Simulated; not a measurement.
# Se2CrAg, a composed functional: a self-consistent calculation at fixed positions

Program: an electronic-structure code (development build), plane waves with its own PAW datasets. The cell is strained, with displaced atoms. It was generated, and needn't be a real material.

## Input

Lengths are in Å, energies in eV and positions fractional. Keys for the starting density, mixing and convergence are left out.

```yaml
crystal:
  lattice:
    - [3.706068, -0.030411, 0.036351]
    - [-1.879371, 3.35426, 0.043631]
    - [-1.792151, 1.264991, 7.051465]
  atoms:
    - { symbol: Se, position: [0.173934, 0.868476, 0.374972] }
    - { symbol: Cr, position: [0.710813, 0.325298, 0.145177], spin: 3.0 }
    - { symbol: Ag, position: [0.32496, 0.766819, 0.829423] }
    - { symbol: Se, position: [0.977567, 0.058828, 0.940441] }
kpoints:
  mp_grid: { grid: [3, 3, 2], shift: [0, 0, 0] }
magnetization:
  spin_polarized: true
scf:
  occupations: { method: gaussian, width: 0.0643 }
hamiltonian:
  pseudopotentials: { kind: paw }
  xc:
    exchange: hjs_pbesol
    correlation: pbesol
    exx: { coeff: 0.179, omega: 0.276 }
basis:
  ecutwfc: 420
```

## Result

The hybrid ran on the mesh above. Its free energy and density were then corrected to a 6×6×3 mesh, by adding the change that a PBEsol run showed between the two meshes.

- Free energy: -21759.6488 eV per cell, -5439.9122 eV per atom (its zero depends on the PAW datasets)
- Valence electrons: 65
- k-points at the start of the run: 10
- Spin: collinear
- Total spin moment of the cell: about 3.0 μB

Electrons near each atom are the smooth valence density's integral over a sphere (radii in Å: Se 1.40, Cr 1.40, Ag 1.40). The spheres may overlap, only waves up to 11 Å⁻¹ are summed, and the values aren't ionic charges. The spin moments are the program's own, from other spheres that don't overlap.

| Atom | Electrons | Spin moment, μB |
|---|---|---|
| Se 1 | 14.88 | -0.39 |
| Cr 2 | 13.10 | 3.33 |
| Ag 3 | 18.53 | -0.03 |
| Se 4 | 15.73 | -0.10 |

Long-wave Fourier components of the smooth valence density, as its integral over the cell times exp(-iG·r), in electrons:

| h k l | d, Å | Re | Im |
|---|---|---|---|
| 0 0 1 | 7.044 | 19.4 | 0.12 |
| 0 0 2 | 3.522 | -1.39 | 21.9 |
| 0 1 0 | 3.277 | 15.4 | 8.78 |
| 1 -1 -1 | 3.225 | 20.4 | 9.71 |
| 0 1 1 | 3.217 | -8.60 | -5.53 |
| 1 0 0 | 3.197 | 8.03 | -10.7 |
| 1 -1 0 | 3.116 | -13.3 | -6.64 |
| 1 0 -1 | 3.047 | -7.37 | 11.3 |
| 1 0 1 | 2.792 | 11.4 | 5.35 |
| 1 -1 -2 | 2.777 | 17.3 | 3.18 |
| 0 1 -1 | 2.774 | 12.1 | -10.8 |
| 0 1 2 | 2.669 | -14.8 | 11.0 |
| 1 -1 1 | 2.582 | -14.8 | 10.8 |
| 1 0 -2 | 2.517 | -13.3 | -4.34 |

This state isn't known to be the ground state.
